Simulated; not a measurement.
# Na3Cl4, a composed functional: a self-consistent calculation at fixed positions

Program: an electronic-structure code (development build), plane waves with its own PAW datasets. The cell is a crystal's, with a point defect. It was generated, and needn't be a real material.

## Input

Lengths are in Å, energies in eV and positions fractional. Keys for the starting density, mixing and convergence are left out.

```yaml
crystal:
  lattice:
    - [-2.804317, -0.016412, 2.794684]
    - [2.803087, -5.612801, 2.82628]
    - [2.860041, 5.63693, 2.817584]
  atoms:
    - { symbol: Na, position: [0.951572, 0.012642, 0.001302] }
    - { symbol: Na, position: [0.51288, 0.964332, 0.50044] }
    - { symbol: Na, position: [0.478784, 0.511267, 0.995978] }
    - { symbol: Cl, position: [0.958642, 0.261541, 0.768055] }
    - { symbol: Cl, position: [0.010747, 0.759555, 0.250322] }
    - { symbol: Cl, position: [0.494178, 0.227508, 0.215838] }
    - { symbol: Cl, position: [0.50034, 0.754331, 0.747325] }
kpoints:
  mp_grid: { grid: [5, 3, 3], shift: [0.0, 0.5, 0.0] }
magnetization:
  spin_polarized: false
scf:
  occupations: { method: fermi_dirac }
  lower_state_search: "off"
hamiltonian:
  pseudopotentials: { kind: paw }
  xc: { exchange: r2scan, correlation: pbe }
basis:
  ecutwfc: 500
```

## Result

- Free energy: -8811.5684 eV per cell, -1258.7955 eV per atom (its zero depends on the PAW datasets)
- Energy extrapolated to zero smearing: -8811.4362 eV per cell
- Valence electrons: 55
- k-points at the start of the run: 23
- Spin: not polarised

Electrons near each atom are the smooth valence density's integral over a sphere (radii in Å: Na 1.40, Cl 1.28). The spheres may overlap, only waves up to 11 Å⁻¹ are summed, and the values aren't ionic charges.

| Atom | Electrons |
|---|---|
| Na 1 | 8.34 |
| Na 2 | 8.26 |
| Na 3 | 8.25 |
| Cl 4 | 6.19 |
| Cl 5 | 6.23 |
| Cl 6 | 6.15 |
| Cl 7 | 6.17 |

Long-wave Fourier components of the smooth valence density, as its integral over the cell times exp(-iG·r), in electrons:

| h k l | d, Å | Re | Im |
|---|---|---|---|
| 0 0 1 | 6.535 | 10.0 | 0.25 |
| 0 1 0 | 6.498 | 8.86 | 1.81 |
| 0 1 -1 | 5.625 | -7.69 | -2.19 |
| 0 1 1 | 3.998 | -6.85 | -4.78 |
| 1 0 0 | 3.959 | -7.64 | 2.58 |
| 0 1 -2 | 3.403 | 6.83 | 1.78 |
| 1 0 -1 | 3.398 | 7.75 | 1.24 |
| 0 2 -1 | 3.387 | 7.66 | -5.25 |
| 1 1 0 | 3.384 | 7.26 | 0.98 |
| 1 -1 0 | 3.378 | 4.67 | 5.94 |
| 1 0 1 | 3.375 | 4.81 | 0.16 |
| 0 0 2 | 3.268 | 5.30 | -0.66 |
| 1 1 -1 | 3.250 | 4.85 | 2.51 |
| 0 2 0 | 3.249 | 4.31 | 1.11 |

This state isn't known to be the ground state.
